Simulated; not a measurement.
# Sr2F2Zn2P2, r2SCAN: a self-consistent calculation at fixed positions

Program: an electronic-structure code (development build), plane waves with its own PAW datasets. The cell is strained, with displaced atoms. It was generated, and needn't be a real material.

## Input

Lengths are in Å, energies in eV and positions fractional. Keys for the starting density, mixing and convergence are left out.

```yaml
crystal:
  lattice:
    - [3.883378, 0.063371, -0.040657]
    - [0.063371, 3.98033, -0.004794]
    - [-0.090876, -0.010715, 8.631023]
  atoms:
    - { symbol: Sr, position: [0.287142, 0.210616, 0.351721] }
    - { symbol: Sr, position: [0.704666, 0.738149, 0.642163] }
    - { symbol: F, position: [0.230028, 0.682751, 0.481417] }
    - { symbol: F, position: [0.802603, 0.281884, 0.502696] }
    - { symbol: Zn, position: [0.235571, 0.753047, 0.995879] }
    - { symbol: Zn, position: [0.745056, 0.279537, 0.991477] }
    - { symbol: P, position: [0.823841, 0.818517, 0.164389] }
    - { symbol: P, position: [0.271957, 0.236543, 0.843671] }
kpoints:
  mp_grid: { grid: [5, 5, 2], shift: [0.5, 0.5, 0.5] }
magnetization:
  spin_polarized: false
scf:
  occupations: { method: fermi_dirac, width: 0.027 }
  lower_state_search: "off"
hamiltonian:
  pseudopotentials: { kind: paw }
  xc: r2scan
basis:
  ecutwfc: 500
```

## Result

- Free energy: -16908.8728 eV per cell, -2113.6091 eV per atom (its zero depends on the PAW datasets)
- Energy extrapolated to zero smearing: -16908.8728 eV per cell
- Valence electrons: 68
- k-points at the start of the run: 25
- Spin: not polarised

Electrons near each atom are the smooth valence density's integral over a sphere (radii in Å: Sr 1.40, F 0.96, Zn 1.40, P 1.39). The spheres may overlap, only waves up to 11 Å⁻¹ are summed, and the values aren't ionic charges.

| Atom | Electrons |
|---|---|
| Sr 1 | 8.22 |
| Sr 2 | 8.17 |
| F 3 | 6.82 |
| F 4 | 6.82 |
| Zn 5 | 11.66 |
| Zn 6 | 11.63 |
| P 7 | 4.78 |
| P 8 | 4.82 |

Long-wave Fourier components of the smooth valence density, as its integral over the cell times exp(-iG·r), in electrons:

| h k l | d, Å | Re | Im |
|---|---|---|---|
| 0 0 1 | 8.630 | 3.12 | -0.15 |
| 0 0 2 | 4.315 | 26.0 | 2.81 |
| 0 1 0 | 3.979 | -2.82 | -0.37 |
| 1 0 0 | 3.881 | 1.14 | -0.61 |
| 0 1 -1 | 3.616 | 5.80 | 2.21 |
| 0 1 1 | 3.611 | -1.27 | -1.91 |
| 1 0 -1 | 3.568 | 5.46 | 1.48 |
| 1 0 1 | 3.512 | -5.46 | -1.58 |
| 0 1 -2 | 2.928 | -16.1 | -0.35 |
| 0 1 2 | 2.922 | 5.37 | 0.14 |
| 1 0 -2 | 2.916 | -9.08 | 0.74 |
| 0 0 3 | 2.877 | 10.7 | 1.08 |
| 1 0 2 | 2.856 | 15.2 | -0.38 |
| 1 1 0 | 2.824 | 14.5 | -0.79 |

This state isn't known to be the ground state.
